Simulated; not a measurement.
# Hf4Si4Pd4, PBE: a self-consistent calculation at fixed positions

Program: an electronic-structure code (development build), plane waves with its own PAW datasets. The cell matches entry 1522279 of the Crystallography Open Database, at 1.010 times its volume per atom.

## Input

Lengths are in Å, energies in eV and positions fractional. Keys for the starting density, mixing and convergence are left out.

```yaml
crystal:
  lattice:
    - [6.591687, 0.0, 0.0]
    - [0.0, 3.886787, 0.0]
    - [0.0, 0.0, 7.589971]
  atoms:
    - { symbol: Hf, position: [0.0274, 0.25, 0.1815] }
    - { symbol: Hf, position: [0.4726, 0.75, 0.6815] }
    - { symbol: Hf, position: [0.5274, 0.25, 0.3185] }
    - { symbol: Hf, position: [0.9726, 0.75, 0.8185] }
    - { symbol: Si, position: [0.7645, 0.25, 0.6312] }
    - { symbol: Si, position: [0.7355, 0.75, 0.1312] }
    - { symbol: Si, position: [0.2645, 0.25, 0.8688] }
    - { symbol: Si, position: [0.2355, 0.75, 0.3688] }
    - { symbol: Pd, position: [0.1426, 0.25, 0.559] }
    - { symbol: Pd, position: [0.3574, 0.75, 0.059] }
    - { symbol: Pd, position: [0.6426, 0.25, 0.941] }
    - { symbol: Pd, position: [0.8574, 0.75, 0.441] }
kpoints:
  mp_grid: { grid: [3, 5, 3], shift: [0.0, 0.5, 0.5] }
magnetization:
  spin_polarized: false
scf:
  occupations: { method: fermi_dirac }
  lower_state_search: "off"
hamiltonian:
  pseudopotentials: { kind: paw }
  xc: pbe
basis:
  ecutwfc: 420
```

## Result

- Free energy: -93331.3897 eV per cell, -7777.6158 eV per atom (its zero depends on the PAW datasets)
- Energy extrapolated to zero smearing: -93331.3552 eV per cell
- Valence electrons: 192
- k-points at the start of the run: 12
- Spin: not polarised

Electrons near each atom are the smooth valence density's integral over a sphere (radii in Å: Hf 1.40, Si 1.40, Pd 1.40). The spheres may overlap, only waves up to 11 Å⁻¹ are summed, and the values aren't ionic charges.

| Atom | Electrons |
|---|---|
| Hf 1 | 23.97 |
| Hf 2 | 23.97 |
| Hf 3 | 23.97 |
| Hf 4 | 23.97 |
| Si 5 | 3.79 |
| Si 6 | 3.79 |
| Si 7 | 3.79 |
| Si 8 | 3.79 |
| Pd 9 | 17.60 |
| Pd 10 | 17.60 |
| Pd 11 | 17.60 |
| Pd 12 | 17.60 |

Long-wave Fourier components of the smooth valence density, as its integral over the cell times exp(-iG·r), in electrons:

| h k l | d, Å | Re | Im |
|---|---|---|---|
| 1 0 1 | 4.977 | 0.25 | 0.00 |
| 1 0 -1 | 4.977 | 0.25 | 0.00 |
| 0 0 2 | 3.795 | -12.2 | 0.00 |
| 0 1 1 | 3.459 | -45.5 | 0.00 |
| 0 1 -1 | 3.459 | 45.5 | 0.00 |
| 2 0 0 | 3.296 | 52.8 | 0.00 |
| 1 0 2 | 3.289 | -30.2 | 0.00 |
| 1 0 -2 | 3.289 | 30.2 | 0.00 |
| 1 1 1 | 3.063 | 26.3 | 0.00 |
| 1 1 -1 | 3.063 | 26.3 | 0.00 |
| 1 -1 1 | 3.063 | -26.3 | 0.00 |
| 1 -1 -1 | 3.063 | -26.3 | 0.00 |
| 2 0 1 | 3.023 | -5.43 | 0.00 |
| 2 0 -1 | 3.023 | 5.43 | 0.00 |

This state isn't known to be the ground state.
